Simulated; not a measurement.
# CaO2, RPBE: a self-consistent calculation at fixed positions

Program: an electronic-structure code (development build), plane waves with its own PAW datasets. The cell matches entry 1530292 of the Crystallography Open Database, at 1.042 times its volume per atom.

## Input

Lengths are in Å, energies in eV and positions fractional. Keys for the starting density, mixing and convergence are left out.

```yaml
crystal:
  lattice:
    - [-2.53943511, 2.53943511, 3.00068979]
    - [2.53943511, -2.53943511, 3.00068979]
    - [2.53943511, 2.53943511, -3.00068979]
  atoms:
    - { symbol: Ca, position: [0.5, 0.5, 0.0] }
    - { symbol: O, position: [0.11, 0.11, 0.0] }
    - { symbol: O, position: [0.89, 0.89, 0.0] }
kpoints:
  mp_grid: { grid: [5, 5, 5], shift: [0.5, 0.5, 0.5] }
magnetization:
  spin_polarized: false
scf:
  occupations: { method: fermi_dirac, width: 0.0693 }
  lower_state_search: "off"
hamiltonian:
  pseudopotentials: { kind: paw }
  xc: rpbe
basis:
  ecutwfc: 420
```

## Result

- Free energy: -2957.5651 eV per cell, -985.8550 eV per atom (its zero depends on the PAW datasets)
- Energy extrapolated to zero smearing: -2957.5615 eV per cell
- Valence electrons: 22
- k-points at the start of the run: 18
- Spin: not polarised

Electrons near each atom are the smooth valence density's integral over a sphere (radii in Å: Ca 1.40, O 0.95). The spheres may overlap, only waves up to 11 Å⁻¹ are summed, and the values aren't ionic charges.

| Atom | Electrons |
|---|---|
| Ca 1 | 8.28 |
| O 2 | 5.86 |
| O 3 | 5.86 |

Long-wave Fourier components of the smooth valence density, as its integral over the cell times exp(-iG·r), in electrons:

| h k l | d, Å | Re | Im |
|---|---|---|---|
| 0 1 0 | 3.877 | 1.15 | 0.00 |
| 0 1 -1 | 3.877 | 1.15 | 0.00 |
| 1 0 0 | 3.877 | 1.15 | 0.00 |
| 1 0 -1 | 3.877 | 1.15 | 0.00 |
| 0 0 1 | 3.591 | 16.2 | 0.00 |
| 1 -1 0 | 3.591 | 16.2 | 0.00 |
| 1 1 -1 | 3.001 | 6.56 | 0.00 |
| 1 -1 1 | 2.539 | 12.5 | 0.00 |
| 1 -1 -1 | 2.539 | 12.5 | 0.00 |
| 0 2 -1 | 2.303 | 5.38 | 0.00 |
| 1 1 0 | 2.303 | 5.38 | 0.00 |
| 1 1 -2 | 2.303 | 5.38 | 0.00 |
| 2 0 -1 | 2.303 | 5.38 | 0.00 |
| 0 1 1 | 2.124 | 0.73 | 0.00 |

This state isn't known to be the ground state.
